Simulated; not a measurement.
# C4N4S4Sr2, r2SCAN: a self-consistent calculation at fixed positions

Program: an electronic-structure code (development build), plane waves with its own PAW datasets. The cell is a crystal's, with a point defect. It was generated, and needn't be a real material. It carries a charge of -1 e.

## Input

Lengths are in Å, energies in eV and positions fractional. Keys for the starting density, mixing and convergence are left out.

```yaml
crystal:
  lattice:
    - [5.030319, 3.456554, 0.077965]
    - [4.961551, -3.354321, 0.090341]
    - [0.047145, 0.017212, -8.445164]
  atoms:
    - { symbol: C, position: [0.708823, 0.158961, 0.437815] }
    - { symbol: "N", position: [0.845684, 0.282354, 0.054348] }
    - { symbol: "N", position: [0.262677, 0.846732, 0.551712] }
    - { symbol: "N", position: [0.165961, 0.718494, 0.951601] }
    - { symbol: S, position: [0.249377, 0.368597, 0.333913] }
    - { symbol: S, position: [0.636067, 0.770519, 0.16673] }
    - { symbol: S, position: [0.771623, 0.650262, 0.679064] }
    - { symbol: S, position: [0.352804, 0.234005, 0.833859] }
    - { symbol: Sr, position: [0.086234, 0.899404, 0.236319] }
    - { symbol: Sr, position: [0.913084, 0.102276, 0.75686] }
    - { symbol: C, position: [0.523327, 0.239595, 0.386445] }
    - { symbol: C, position: [0.748804, 0.486546, 0.103346] }
    - { symbol: "N", position: [0.492628, 0.733267, 0.592712] }
    - { symbol: C, position: [0.247117, 0.518076, 0.897179] }
kpoints:
  mp_grid: { grid: [3, 3, 2], shift: [0.0, 0.5, 0.5] }
magnetization:
  spin_polarized: false
scf:
  occupations: { method: fermi_dirac }
  lower_state_search: "off"
hamiltonian:
  pseudopotentials: { kind: paw }
  xc: r2scan
total_charge: -1
basis:
  ecutwfc: 500
```

## Result

- Free energy: -13275.0615 eV per cell, -948.2187 eV per atom (its zero depends on the PAW datasets)
- Energy extrapolated to zero smearing: -13274.9705 eV per cell
- Valence electrons: 81
- k-points at the start of the run: 9
- Spin: not polarised

Electrons near each atom are the smooth valence density's integral over a sphere (radii in Å: C 1.06, N 1.02, S 1.32, Sr 1.40). The spheres may overlap, only waves up to 11 Å⁻¹ are summed, and the values aren't ionic charges.

| Atom | Electrons |
|---|---|
| C 1 | 4.52 |
| N 2 | 5.26 |
| N 3 | 4.88 |
| N 4 | 5.29 |
| S 5 | 5.75 |
| S 6 | 5.62 |
| S 7 | 5.44 |
| S 8 | 5.62 |
| Sr 9 | 7.99 |
| Sr 10 | 7.98 |
| C 11 | 4.86 |
| C 12 | 4.62 |
| N 13 | 5.04 |
| C 14 | 4.67 |

Long-wave Fourier components of the smooth valence density, as the integral over the cell of the density times exp(-iG·r), in electrons:

| h k l | d, Å | Re | Im |
|---|---|---|---|
| 0 0 1 | 8.445 | 1.44 | 0.08 |
| 1 0 0 | 5.681 | 3.50 | -1.11 |
| 0 1 0 | 5.574 | 2.99 | 1.80 |
| 1 1 0 | 4.996 | 12.9 | -0.57 |
| 1 0 -1 | 4.720 | 8.97 | 0.07 |
| 1 0 1 | 4.707 | 9.15 | 1.22 |
| 0 1 -1 | 4.673 | -6.44 | -1.19 |
| 0 1 1 | 4.632 | -6.49 | -1.29 |
| 1 1 -1 | 4.321 | -1.30 | 0.73 |
| 1 1 1 | 4.278 | 2.91 | 0.06 |
| 0 0 2 | 4.222 | -4.85 | -1.17 |
| 1 -1 0 | 3.405 | -0.36 | 0.64 |
| 1 0 -2 | 3.394 | -18.9 | -1.15 |
| 1 0 2 | 3.384 | 5.91 | -1.94 |

This state isn't known to be the ground state.
